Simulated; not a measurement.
# O7Be4Ge, r2SCAN: a self-consistent calculation at fixed positions

Program: an electronic-structure code (development build), plane waves with its own PAW datasets. The cell is a known structure type with other elements put in, at an estimated volume. It was generated, and needn't be a real material.

## Input

Lengths are in Å, energies in eV and positions fractional. Keys for the starting density, mixing and convergence are left out.

```yaml
crystal:
  lattice:
    - [0.0, 3.61573, 3.61573]
    - [3.61573, 0.0, 3.61573]
    - [3.61573, 3.61573, 0.0]
  atoms:
    - { symbol: O, position: [0.75, 0.75, 0.75] }
    - { symbol: O, position: [0.7468, 0.2532, 0.2532] }
    - { symbol: O, position: [0.7468, 0.2532, 0.7468] }
    - { symbol: O, position: [0.2532, 0.7468, 0.7468] }
    - { symbol: O, position: [0.2532, 0.7468, 0.2532] }
    - { symbol: O, position: [0.7468, 0.7468, 0.2532] }
    - { symbol: O, position: [0.2532, 0.2532, 0.7468] }
    - { symbol: Be, position: [0.627, 0.627, 0.627] }
    - { symbol: Be, position: [0.119, 0.627, 0.627] }
    - { symbol: Be, position: [0.627, 0.627, 0.119] }
    - { symbol: Be, position: [0.627, 0.119, 0.627] }
    - { symbol: Ge, position: [0.0, 0.0, 0.0] }
kpoints:
  mp_grid: { grid: [4, 4, 4], shift: [0.0, 0.0, 0.0] }
magnetization:
  spin_polarized: false
scf:
  occupations: { method: fermi_dirac }
  lower_state_search: "off"
hamiltonian:
  pseudopotentials: { kind: paw }
  xc: r2scan
basis:
  ecutwfc: 500
```

## Result

- Free energy: -8663.9051 eV per cell, -721.9921 eV per atom (its zero depends on the PAW datasets)
- Energy extrapolated to zero smearing: -8663.8091 eV per cell
- Valence electrons: 64
- k-points at the start of the run: 8
- Spin: not polarised

Electrons near each atom are the smooth valence density's integral over a sphere (radii in Å: O 0.95, Be 1.31, Ge 1.40). The spheres may overlap, only waves up to 11 Å⁻¹ are summed, and the values aren't ionic charges.

| Atom | Electrons |
|---|---|
| O 1 | 6.15 |
| O 2 | 5.88 |
| O 3 | 5.88 |
| O 4 | 5.88 |
| O 5 | 5.88 |
| O 6 | 5.88 |
| O 7 | 5.88 |
| Be 8 | 5.79 |
| Be 9 | 5.79 |
| Be 10 | 5.79 |
| Be 11 | 5.79 |
| Ge 12 | 15.21 |

Long-wave Fourier components of the smooth valence density, as its integral over the cell times exp(-iG·r), in electrons:

| h k l | d, Å | Re | Im |
|---|---|---|---|
| 0 0 1 | 4.175 | 9.04 | 6.68 |
| 0 1 0 | 4.175 | 9.04 | 6.68 |
| 1 0 0 | 4.175 | 9.04 | 6.68 |
| 1 1 1 | 4.175 | 9.04 | -6.68 |
| 0 1 1 | 3.616 | 15.1 | 0.00 |
| 1 0 1 | 3.616 | 15.1 | 0.00 |
| 1 1 0 | 3.616 | 15.1 | 0.00 |
| 0 1 -1 | 2.557 | 4.75 | 0.00 |
| 1 0 -1 | 2.557 | 4.75 | 0.00 |
| 1 1 2 | 2.557 | 4.75 | 0.00 |
| 1 2 1 | 2.557 | 4.75 | 0.00 |
| 1 -1 0 | 2.557 | 4.75 | 0.00 |
| 2 1 1 | 2.557 | 4.75 | 0.00 |
| 0 1 2 | 2.180 | 8.30 | -3.21 |

This state isn't known to be the ground state.
